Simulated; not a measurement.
# Pb4Tl8Zr4S16, a composed functional: a self-consistent calculation at fixed positions

Program: an electronic-structure code (development build), plane waves with its own PAW datasets. The cell is strained, with displaced atoms. It was generated, and needn't be a real material.

## Input

Lengths are in Å, energies in eV and positions fractional. Keys for the starting density, mixing and convergence are left out.

```yaml
crystal:
  lattice:
    - [-0.104609, 8.240225, -0.049618]
    - [7.690307, -4.218525, -0.0043]
    - [4.413652, 0.020828, -12.458652]
  atoms:
    - { symbol: Pb, position: [0.640815, 0.016823, 0.342359] }
    - { symbol: Pb, position: [0.609575, 0.003668, 0.867461] }
    - { symbol: Pb, position: [0.37227, 0.993402, 0.122649] }
    - { symbol: Pb, position: [0.363938, 0.983313, 0.622423] }
    - { symbol: Tl, position: [0.605618, 0.481747, 0.386947] }
    - { symbol: Tl, position: [0.61647, 0.481768, 0.881387] }
    - { symbol: Tl, position: [0.091536, 0.494135, 0.356395] }
    - { symbol: Tl, position: [0.116857, 0.484096, 0.874814] }
    - { symbol: Tl, position: [0.402322, 0.492051, 0.114875] }
    - { symbol: Tl, position: [0.384121, 0.525415, 0.603439] }
    - { symbol: Tl, position: [0.916666, 0.51397, 0.11704] }
    - { symbol: Tl, position: [0.910476, 0.479324, 0.642964] }
    - { symbol: Zr, position: [0.122029, 0.004985, 0.355883] }
    - { symbol: Zr, position: [0.127068, 0.014128, 0.878932] }
    - { symbol: Zr, position: [0.871991, 0.983501, 0.127875] }
    - { symbol: Zr, position: [0.851905, 0.977987, 0.624343] }
    - { symbol: S, position: [0.146689, 0.164311, 0.512784] }
    - { symbol: S, position: [0.226947, 0.218253, 0.990975] }
    - { symbol: S, position: [0.048105, 0.808734, 0.265237] }
    - { symbol: S, position: [0.046953, 0.818075, 0.741574] }
    - { symbol: S, position: [0.797994, 0.796357, 0.005434] }
    - { symbol: S, position: [0.77461, 0.798586, 0.522088] }
    - { symbol: S, position: [0.963107, 0.160524, 0.266302] }
    - { symbol: S, position: [0.983527, 0.18244, 0.756572] }
    - { symbol: S, position: [0.444072, 0.199503, 0.262529] }
    - { symbol: S, position: [0.423409, 0.19606, 0.773775] }
    - { symbol: S, position: [0.219724, 0.775317, 0.482837] }
    - { symbol: S, position: [0.243591, 0.774412, 0.984077] }
    - { symbol: S, position: [0.557786, 0.779242, 0.236317] }
    - { symbol: S, position: [0.537615, 0.805673, 0.745745] }
    - { symbol: S, position: [0.783491, 0.216367, 0.023385] }
    - { symbol: S, position: [0.757076, 0.215275, 0.522208] }
kpoints:
  mp_grid: { grid: [3, 3, 2], shift: [0.5, 0.5, 0.0] }
magnetization:
  spin_polarized: false
scf:
  occupations: { method: methfessel_paxton, width: 0.2132 }
  lower_state_search: "off"
hamiltonian:
  pseudopotentials: { kind: paw }
  xc: { exchange: r2scan, correlation: pbe }
basis:
  ecutwfc: 500
```

## Result

- Free energy: -170631.8193 eV per cell, -5332.2444 eV per atom (its zero depends on the PAW datasets)
- Energy extrapolated to zero smearing: -170631.8193 eV per cell
- Valence electrons: 304
- k-points at the start of the run: 10
- Spin: not polarised

Electrons near each atom are the smooth valence density's integral over a sphere (radii in Å: Pb 1.40, Tl 1.40, Zr 1.40, S 1.32). The spheres may overlap, only waves up to 11 Å⁻¹ are summed, and the values aren't ionic charges.

| Atom | Electrons |
|---|---|
| Pb 1 | 12.02 |
| Pb 2 | 11.94 |
| Pb 3 | 11.89 |
| Pb 4 | 11.95 |
| Tl 5 | 11.15 |
| Tl 6 | 11.17 |
| Tl 7 | 11.19 |
| Tl 8 | 11.22 |
| Tl 9 | 11.19 |
| Tl 10 | 11.17 |
| Tl 11 | 11.23 |
| Tl 12 | 11.21 |
| Zr 13 | 10.19 |
| Zr 14 | 10.04 |
| Zr 15 | 9.93 |
| Zr 16 | 10.22 |
| S 17 | 5.49 |
| S 18 | 5.45 |
| S 19 | 5.61 |
| S 20 | 5.43 |
| S 21 | 5.44 |
| S 22 | 5.54 |
| S 23 | 5.65 |
| S 24 | 5.44 |
| S 25 | 5.46 |
| S 26 | 5.49 |
| S 27 | 5.34 |
| S 28 | 5.39 |
| S 29 | 5.45 |
| S 30 | 5.47 |
| S 31 | 5.38 |
| S 32 | 5.35 |

Long-wave Fourier components of the smooth valence density, as its integral over the cell times exp(-iG·r), in electrons:

| h k l | d, Å | Re | Im |
|---|---|---|---|
| 0 0 1 | 12.441 | 3.86 | -1.03 |
| 0 1 1 | 7.399 | -0.96 | -3.72 |
| 1 -1 0 | 7.236 | -3.29 | 2.99 |
| 0 1 0 | 7.188 | 25.0 | -0.87 |
| 1 0 0 | 7.062 | 6.09 | -2.92 |
| 1 -1 -1 | 6.738 | 2.78 | -0.66 |
| 1 0 1 | 6.667 | -0.12 | -3.03 |
| 0 0 2 | 6.221 | -4.46 | -0.70 |
| 1 -1 1 | 5.863 | -1.44 | -5.37 |
| 0 1 2 | 5.764 | -2.09 | -0.34 |
| 1 0 -1 | 5.723 | -5.03 | -1.39 |
| 0 1 -1 | 5.474 | -1.56 | -1.19 |
| 1 0 2 | 5.139 | 0.52 | -1.65 |
| 1 -1 -2 | 5.138 | 2.10 | -2.32 |

This state isn't known to be the ground state.
